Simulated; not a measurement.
# BrS5, BLYP: a self-consistent calculation at fixed positions

Program: an electronic-structure code (development build), plane waves with its own PAW datasets. The system is an isolated atom, molecule or cluster in a periodic box.

## Input

Lengths are in Å, energies in eV and positions fractional. Keys for the starting density, mixing and convergence are left out.

```yaml
crystal:
  lattice:
    - [12.479167, 0.0, 0.0]
    - [0.0, 11.734724, 0.0]
    - [0.0, 0.0, 11.820599]
  atoms:
    - { symbol: Br, position: [0.500084362, 0.52597829, 0.47668152] }
    - { symbol: S, position: [0.501617125, 0.575571058, 0.650275204] }
    - { symbol: S, position: [0.479235264, 0.647715901, 0.349724796] }
    - { symbol: S, position: [0.519360989, 0.352284099, 0.435957014] }
    - { symbol: S, position: [0.331268618, 0.504169117, 0.484543638] }
    - { symbol: S, position: [0.668731382, 0.550900516, 0.47308443] }
kpoints:
  mp_grid: { grid: [1, 1, 1], shift: [0.0, 0.0, 0.0] }
magnetization:
  spin_polarized: false
scf:
  occupations: { method: fermi_dirac }
  lower_state_search: "off"
hamiltonian:
  pseudopotentials: { kind: paw }
  xc: blyp
total_charge: 1
basis:
  ecutwfc: 420
```

## Result

- Free energy: -7310.8287 eV per cell, -1218.4714 eV per atom (its zero depends on the PAW datasets)
- Energy extrapolated to zero smearing: -7310.7955 eV per cell
- Valence electrons: 36
- k-points at the start of the run: 1
- Spin: not polarised

Electrons near each atom are the smooth valence density's integral over a sphere (radii in Å: Br 1.40, S 1.32). The spheres may overlap, only waves up to 11 Å⁻¹ are summed, and the values aren't ionic charges.

| Atom | Electrons |
|---|---|
| Br 1 | 7.28 |
| S 2 | 5.07 |
| S 3 | 5.13 |
| S 4 | 5.10 |
| S 5 | 5.11 |
| S 6 | 5.10 |

Long-wave Fourier components of the smooth valence density, as its integral over the cell times exp(-iG·r), in electrons:

| h k l | d, Å | Re | Im |
|---|---|---|---|
| 1 0 0 | 12.479 | -28.5 | 0.01 |
| 0 0 1 | 11.821 | -28.9 | -4.53 |
| 0 1 0 | 11.735 | -28.6 | 5.41 |
| 1 0 1 | 8.582 | 22.1 | 3.38 |
| 1 0 -1 | 8.582 | 22.1 | -3.71 |
| 1 1 0 | 8.549 | 21.7 | -4.03 |
| 1 -1 0 | 8.549 | 22.3 | 4.43 |
| 0 1 1 | 8.328 | 23.7 | -0.53 |
| 0 1 -1 | 8.328 | 23.2 | -5.08 |
| 1 1 1 | 6.927 | -17.1 | -0.15 |
| 1 1 -1 | 6.927 | -16.8 | 3.58 |
| 1 -1 1 | 6.927 | -17.8 | -3.05 |
| 1 -1 -1 | 6.927 | -17.9 | -0.84 |
| 2 0 0 | 6.240 | 14.5 | -0.02 |

This state isn't known to be the ground state.
